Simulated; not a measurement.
# O4Na2Tl2, a composed functional: a self-consistent calculation at fixed positions

Program: an electronic-structure code (development build), plane waves with its own PAW datasets. The cell is strained, with displaced atoms. It was generated, and needn't be a real material.

## Input

Lengths are in Å, energies in eV and positions fractional. Keys for the starting density, mixing and convergence are left out.

```yaml
crystal:
  lattice:
    - [4.932995, 2.916819, -0.050807]
    - [-1.610002, 2.857358, 0.039981]
    - [1.569804, 1.00504, 5.388135]
  atoms:
    - { symbol: O, position: [0.22426, 0.513131, 0.725149] }
    - { symbol: O, position: [0.771701, 0.023437, 0.724827] }
    - { symbol: O, position: [0.254346, 0.011751, 0.233317] }
    - { symbol: O, position: [0.75664, 0.499362, 0.265416] }
    - { symbol: Na, position: [0.002628, 0.522484, 0.46698] }
    - { symbol: Na, position: [0.495586, 0.941782, 0.531647] }
    - { symbol: Tl, position: [0.94007, 0.994546, 0.020461] }
    - { symbol: Tl, position: [0.538661, 0.478383, 0.956675] }
kpoints:
  mp_grid: { grid: [4, 6, 4], shift: [0.5, 0.0, 0.5] }
magnetization:
  spin_polarized: false
scf:
  occupations: { method: fermi_dirac }
  lower_state_search: "off"
hamiltonian:
  pseudopotentials: { kind: paw }
  xc: { exchange: r2scan, correlation: pbe }
basis:
  ecutwfc: 500
```

## Result

- Free energy: -28162.4641 eV per cell, -3520.3080 eV per atom (its zero depends on the PAW datasets)
- Energy extrapolated to zero smearing: -28162.4608 eV per cell
- Valence electrons: 68
- k-points at the start of the run: 48
- Spin: not polarised

Electrons near each atom are the smooth valence density's integral over a sphere (radii in Å: O 0.95, Na 1.40, Tl 1.40). The spheres may overlap, only waves up to 11 Å⁻¹ are summed, and the values aren't ionic charges.

| Atom | Electrons |
|---|---|
| O 1 | 5.56 |
| O 2 | 5.68 |
| O 3 | 5.54 |
| O 4 | 5.68 |
| Na 5 | 8.73 |
| Na 6 | 8.62 |
| Tl 7 | 11.32 |
| Tl 8 | 11.23 |

Long-wave Fourier components of the smooth valence density, as the integral over the cell of the density times exp(-iG·r), in electrons:

| h k l | d, Å | Re | Im |
|---|---|---|---|
| 1 0 0 | 5.433 | 1.36 | 5.73 |
| 0 0 1 | 5.403 | 2.74 | 1.30 |
| 1 0 1 | 4.639 | -0.52 | -0.26 |
| 1 0 -1 | 3.337 | -0.25 | 8.23 |
| 0 1 0 | 3.278 | -0.42 | 2.03 |
| 0 1 1 | 2.834 | 1.41 | -3.79 |
| 1 1 0 | 2.822 | 0.17 | 0.23 |
| 2 0 1 | 2.812 | 0.74 | 2.62 |
| 1 0 2 | 2.800 | -2.80 | 3.36 |
| 1 -1 0 | 2.792 | -1.70 | 1.04 |
| 0 1 -1 | 2.773 | 1.52 | -3.80 |
| 1 1 1 | 2.717 | 8.06 | 4.40 |
| 2 0 0 | 2.716 | 6.29 | 1.86 |
| 0 0 2 | 2.702 | 6.78 | -0.92 |

This state isn't known to be the ground state.
